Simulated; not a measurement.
# Co4B4, a composed functional: a self-consistent calculation at fixed positions

Program: an electronic-structure code (development build), plane waves with its own PAW datasets. The cell is strained, with displaced atoms. It was generated, and needn't be a real material.

## Input

Lengths are in Å, energies in eV and positions fractional. Keys for the starting density, mixing and convergence are left out.

```yaml
crystal:
  lattice:
    - [3.910646, -0.003258, -0.001315]
    - [-0.004327, 5.187097, 0.000101]
    - [-0.001101, 6.4e-05, 3.288221]
  atoms:
    - { symbol: Co, position: [0.102805, 0.12418, 0.322306] }
    - { symbol: Co, position: [0.863394, 0.800668, 0.745268] }
    - { symbol: Co, position: [0.625393, 0.308774, 0.781714] }
    - { symbol: Co, position: [0.383724, 0.667479, 0.29071] }
    - { symbol: B, position: [0.630695, 0.050445, 0.263669] }
    - { symbol: B, position: [0.370878, 0.998507, 0.753155] }
    - { symbol: B, position: [0.139403, 0.511954, 0.721417] }
    - { symbol: B, position: [0.814536, 0.512021, 0.262322] }
kpoints:
  mp_grid: { grid: [3, 2, 4], shift: [0, 0, 0] }
magnetization:
  spin_polarized: false
scf:
  occupations: { method: fermi_dirac, width: 0.0142 }
hamiltonian:
  pseudopotentials: { kind: paw }
  xc: { preset: r2scan0, exx: 0.392 }
basis:
  ecutwfc: 500
```

## Result

The hybrid ran on the mesh above. Its free energy and density were then corrected to a 5×4×6 mesh, by adding the change that an r2SCAN run showed between the two meshes.

- Free energy: -21129.6635 eV per cell, -2641.2079 eV per atom (its zero depends on the PAW datasets)
- Valence electrons: 80
- k-points at the start of the run: 14
- Spin: not polarised

Electrons near each atom are the smooth valence density's integral over a sphere (radii in Å: Co 1.39, B 1.15). The spheres may overlap, only waves up to 11 Å⁻¹ are summed, and the values aren't ionic charges.

| Atom | Electrons |
|---|---|
| Co 1 | 17.65 |
| Co 2 | 17.58 |
| Co 3 | 17.72 |
| Co 4 | 17.68 |
| B 5 | 3.19 |
| B 6 | 3.27 |
| B 7 | 3.18 |
| B 8 | 3.08 |

Long-wave Fourier components of the smooth valence density, as the integral over the cell of the density times exp(-iG·r), in electrons:

| h k l | d, Å | Re | Im |
|---|---|---|---|
| 0 1 0 | 5.187 | 2.47 | 2.45 |
| 1 0 0 | 3.911 | -0.61 | 3.06 |
| 0 0 1 | 3.288 | -7.52 | 1.51 |
| 1 -1 0 | 3.125 | 13.2 | -3.09 |
| 1 1 0 | 3.120 | 16.4 | -0.43 |
| 0 1 1 | 2.777 | -1.29 | -3.91 |
| 0 1 -1 | 2.777 | -4.81 | 0.83 |
| 0 2 0 | 2.594 | -20.1 | -8.00 |
| 1 0 -1 | 2.518 | 23.5 | 6.58 |
| 1 0 1 | 2.516 | -31.1 | 6.19 |
| 1 -1 -1 | 2.266 | -29.8 | -3.20 |
| 1 -1 1 | 2.265 | 19.6 | -7.12 |
| 1 1 -1 | 2.264 | 25.1 | 13.4 |
| 1 1 1 | 2.263 | -27.1 | -1.44 |

This state isn't known to be the ground state. Spin polarisation was switched off, and a magnetic state may lie much lower.
